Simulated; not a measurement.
# CaYO3, ωPBEh: a self-consistent calculation at fixed positions

Program: an electronic-structure code (development build), plane waves with its own PAW datasets. The cell is a known structure type with other elements put in, at an estimated volume. It was generated, and needn't be a real material.

## Input

Lengths are in Å, energies in eV and positions fractional. Keys for the starting density, mixing and convergence are left out.

```yaml
crystal:
  lattice:
    - [4.262671, 0.0, 0.0]
    - [0.0, 4.262671, 0.0]
    - [0.0, 0.0, 4.262671]
  atoms:
    - { symbol: Ca, position: [0.0, 0.0, 0.0] }
    - { symbol: "Y", position: [0.5, 0.5, 0.5] }
    - { symbol: O, position: [0.5, 0.5, 0.0] }
    - { symbol: O, position: [0.0, 0.5, 0.5] }
    - { symbol: O, position: [0.5, 0.0, 0.5] }
kpoints:
  mp_grid: { grid: [3, 3, 3], shift: [0, 0, 0] }
magnetization:
  spin_polarized: false
scf:
  occupations: { method: gaussian, width: 0.0874 }
hamiltonian:
  pseudopotentials: { kind: paw }
  xc: wpbeh
basis:
  ecutwfc: 420
```

## Result

The hybrid ran on the mesh above. Its free energy and density were then corrected to a 4×4×4 mesh, by adding the change that a PBE run showed between the two meshes.

- Free energy: -7375.0871 eV per cell, -1475.0174 eV per atom (its zero depends on the PAW datasets)
- Valence electrons: 39
- k-points at the start of the run: 4
- Spin: not polarised

Electrons near each atom are the smooth valence density's integral over a sphere (radii in Å: Ca 1.40, Y 1.40, O 0.95). The spheres may overlap, only waves up to 11 Å⁻¹ are summed, and the values aren't ionic charges.

| Atom | Electrons |
|---|---|
| Ca 1 | 8.13 |
| Y 2 | 9.50 |
| O 3 | 5.65 |
| O 4 | 5.65 |
| O 5 | 5.65 |

Long-wave Fourier components of the smooth valence density, as its integral over the cell times exp(-iG·r), in electrons:

| h k l | d, Å | Re | Im |
|---|---|---|---|
| 0 0 1 | 4.263 | -5.66 | 0.00 |
| 0 1 0 | 4.263 | -5.66 | 0.00 |
| 1 0 0 | 4.263 | -5.66 | 0.00 |
| 0 1 1 | 3.014 | 6.29 | 0.00 |
| 0 1 -1 | 3.014 | 6.29 | 0.00 |
| 1 0 1 | 3.014 | 6.29 | 0.00 |
| 1 0 -1 | 3.014 | 6.29 | 0.00 |
| 1 1 0 | 3.014 | 6.29 | 0.00 |
| 1 -1 0 | 3.014 | 6.29 | 0.00 |
| 1 1 1 | 2.461 | 12.1 | 0.00 |
| 1 1 -1 | 2.461 | 12.1 | 0.00 |
| 1 -1 1 | 2.461 | 12.1 | 0.00 |
| 1 -1 -1 | 2.461 | 12.1 | 0.00 |
| 0 0 2 | 2.131 | 17.1 | 0.00 |

This state isn't known to be the ground state.
